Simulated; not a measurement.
# BrI2NLi6, PBE: a self-consistent calculation at fixed positions

Program: an electronic-structure code (development build), plane waves with its own PAW datasets. The cell is strained, with displaced atoms. It was generated, and needn't be a real material.

## Input

Lengths are in Å, energies in eV and positions fractional. Keys for the starting density, mixing and convergence are left out.

```yaml
crystal:
  lattice:
    - [-0.023607, 4.833961, 4.803769]
    - [4.621013, 0.113125, 4.667038]
    - [4.78324, 4.859457, -0.049103]
  atoms:
    - { symbol: Br, position: [0.010611, 0.988889, 0.003362] }
    - { symbol: I, position: [0.741976, 0.751438, 0.73053] }
    - { symbol: I, position: [0.251507, 0.249171, 0.241185] }
    - { symbol: "N", position: [0.50187, 0.507629, 0.506033] }
    - { symbol: Li, position: [0.67358, 0.329604, 0.691329] }
    - { symbol: Li, position: [0.684862, 0.328419, 0.304551] }
    - { symbol: Li, position: [0.321133, 0.673008, 0.301865] }
    - { symbol: Li, position: [0.317559, 0.666588, 0.701444] }
    - { symbol: Li, position: [0.683123, 0.686847, 0.324307] }
    - { symbol: Li, position: [0.323136, 0.309877, 0.684232] }
kpoints:
  mp_grid: { grid: [3, 4, 3], shift: [0.5, 0.5, 0.5] }
magnetization:
  spin_polarized: false
scf:
  occupations: { method: fermi_dirac }
  lower_state_search: "off"
hamiltonian:
  pseudopotentials: { kind: paw }
  xc: pbe
basis:
  ecutwfc: 420
```

## Result

- Free energy: -19429.4496 eV per cell, -1942.9450 eV per atom (its zero depends on the PAW datasets)
- Energy extrapolated to zero smearing: -19429.4496 eV per cell
- Valence electrons: 64
- k-points at the start of the run: 18
- Spin: not polarised

Electrons near each atom are the smooth valence density's integral over a sphere (radii in Å: Br 1.40, I 1.40, N 1.02, Li 1.40). The spheres may overlap, only waves up to 11 Å⁻¹ are summed, and the values aren't ionic charges.

| Atom | Electrons |
|---|---|
| Br 1 | 6.07 |
| I 2 | 15.09 |
| I 3 | 15.09 |
| N 4 | 5.06 |
| Li 5 | 3.41 |
| Li 6 | 3.15 |
| Li 7 | 3.01 |
| Li 8 | 3.51 |
| Li 9 | 3.38 |
| Li 10 | 3.18 |

Long-wave Fourier components of the smooth valence density, as its integral over the cell times exp(-iG·r), in electrons:

| h k l | d, Å | Re | Im |
|---|---|---|---|
| 0 0 1 | 5.581 | -5.62 | 0.04 |
| 1 0 0 | 5.540 | -6.45 | -0.32 |
| 1 1 1 | 5.502 | -3.05 | 0.62 |
| 0 1 0 | 5.331 | -5.64 | 0.59 |
| 1 0 1 | 4.788 | -11.3 | -4.13 |
| 1 1 0 | 4.756 | -11.4 | -0.68 |
| 0 1 1 | 4.710 | -11.2 | -2.54 |
| 1 0 -1 | 3.415 | 28.8 | -1.66 |
| 1 1 2 | 3.409 | 27.7 | 3.34 |
| 2 1 1 | 3.407 | 28.5 | 2.04 |
| 0 1 -1 | 3.342 | 28.3 | -1.61 |
| 1 -1 0 | 3.309 | 28.8 | 0.05 |
| 1 2 1 | 3.282 | 27.8 | 2.02 |
| 2 1 2 | 2.910 | -2.45 | 0.14 |

This state isn't known to be the ground state.
